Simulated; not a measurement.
# Cs2Ag6Mn4, PBE: a self-consistent calculation at fixed positions

Program: an electronic-structure code (development build), plane waves with its own PAW datasets. The cell is disordered. It was generated, and needn't be a real material.

## Input

Lengths are in Å, energies in eV and positions fractional. Keys for the starting density, mixing and convergence are left out.

```yaml
crystal:
  lattice:
    - [7.014767, -0.348009, 0.743367]
    - [-1.820715, 6.967933, -0.788132]
    - [-0.187914, -0.483646, 5.593274]
  atoms:
    - { symbol: Cs, position: [0.183063, 0.018172, 0.229792] }
    - { symbol: Cs, position: [0.380103, 0.585162, 0.096273] }
    - { symbol: Ag, position: [0.058404, 0.722187, 0.611466] }
    - { symbol: Ag, position: [0.650852, 0.141311, 0.429734] }
    - { symbol: Mn, position: [0.792372, 0.843607, 0.930025] }
    - { symbol: Mn, position: [0.757082, 0.794604, 0.42121] }
    - { symbol: Ag, position: [0.712365, 0.481151, 0.71917] }
    - { symbol: Ag, position: [0.446025, 0.839744, 0.671688] }
    - { symbol: Mn, position: [0.678996, 0.223838, 0.997249] }
    - { symbol: Mn, position: [0.940257, 0.127527, 0.704268] }
    - { symbol: Ag, position: [0.202219, 0.424855, 0.573879] }
    - { symbol: Ag, position: [0.370456, 0.182463, 0.749767] }
kpoints:
  mp_grid: { grid: [3, 3, 3], shift: [0.5, 0.5, 0.5] }
magnetization:
  spin_polarized: false
scf:
  occupations: { method: cold, width: 0.1149 }
  lower_state_search: "off"
hamiltonian:
  pseudopotentials: { kind: paw }
  xc: pbe
basis:
  ecutwfc: 420
```

## Result

- Free energy: -72465.4263 eV per cell, -6038.7855 eV per atom (its zero depends on the PAW datasets)
- Energy extrapolated to zero smearing: -72465.4226 eV per cell
- Valence electrons: 192
- k-points at the start of the run: 14
- Spin: not polarised

Electrons near each atom are the smooth valence density's integral over a sphere (radii in Å: Cs 1.40, Ag 1.40, Mn 1.40). The spheres may overlap, only waves up to 11 Å⁻¹ are summed, and the values aren't ionic charges.

| Atom | Electrons |
|---|---|
| Cs 1 | 6.76 |
| Cs 2 | 6.76 |
| Ag 3 | 18.19 |
| Ag 4 | 18.18 |
| Mn 5 | 14.22 |
| Mn 6 | 14.21 |
| Ag 7 | 18.20 |
| Ag 8 | 18.19 |
| Mn 9 | 14.19 |
| Mn 10 | 14.29 |
| Ag 11 | 18.15 |
| Ag 12 | 18.25 |

Long-wave Fourier components of the smooth valence density, as its integral over the cell times exp(-iG·r), in electrons:

| h k l | d, Å | Re | Im |
|---|---|---|---|
| 0 1 0 | 6.794 | 16.0 | -3.45 |
| 1 0 0 | 6.717 | -12.2 | 23.2 |
| 1 -1 0 | 5.711 | -4.38 | -1.99 |
| 0 0 1 | 5.521 | -38.1 | 61.4 |
| 0 1 -1 | 4.688 | 0.79 | -2.47 |
| 1 -1 1 | 4.328 | 21.6 | -8.15 |
| 1 0 1 | 4.309 | -2.00 | 12.3 |
| 1 0 -1 | 4.223 | -14.4 | 11.7 |
| 1 1 0 | 4.188 | -8.47 | 27.9 |
| 0 1 1 | 3.971 | 7.84 | -15.0 |
| 1 -1 -1 | 3.688 | 0.60 | -8.27 |
| 1 1 -1 | 3.493 | 4.25 | -3.46 |
| 1 -2 0 | 3.482 | 1.79 | -9.31 |
| 2 -1 0 | 3.451 | 27.7 | 5.41 |

This state isn't known to be the ground state.
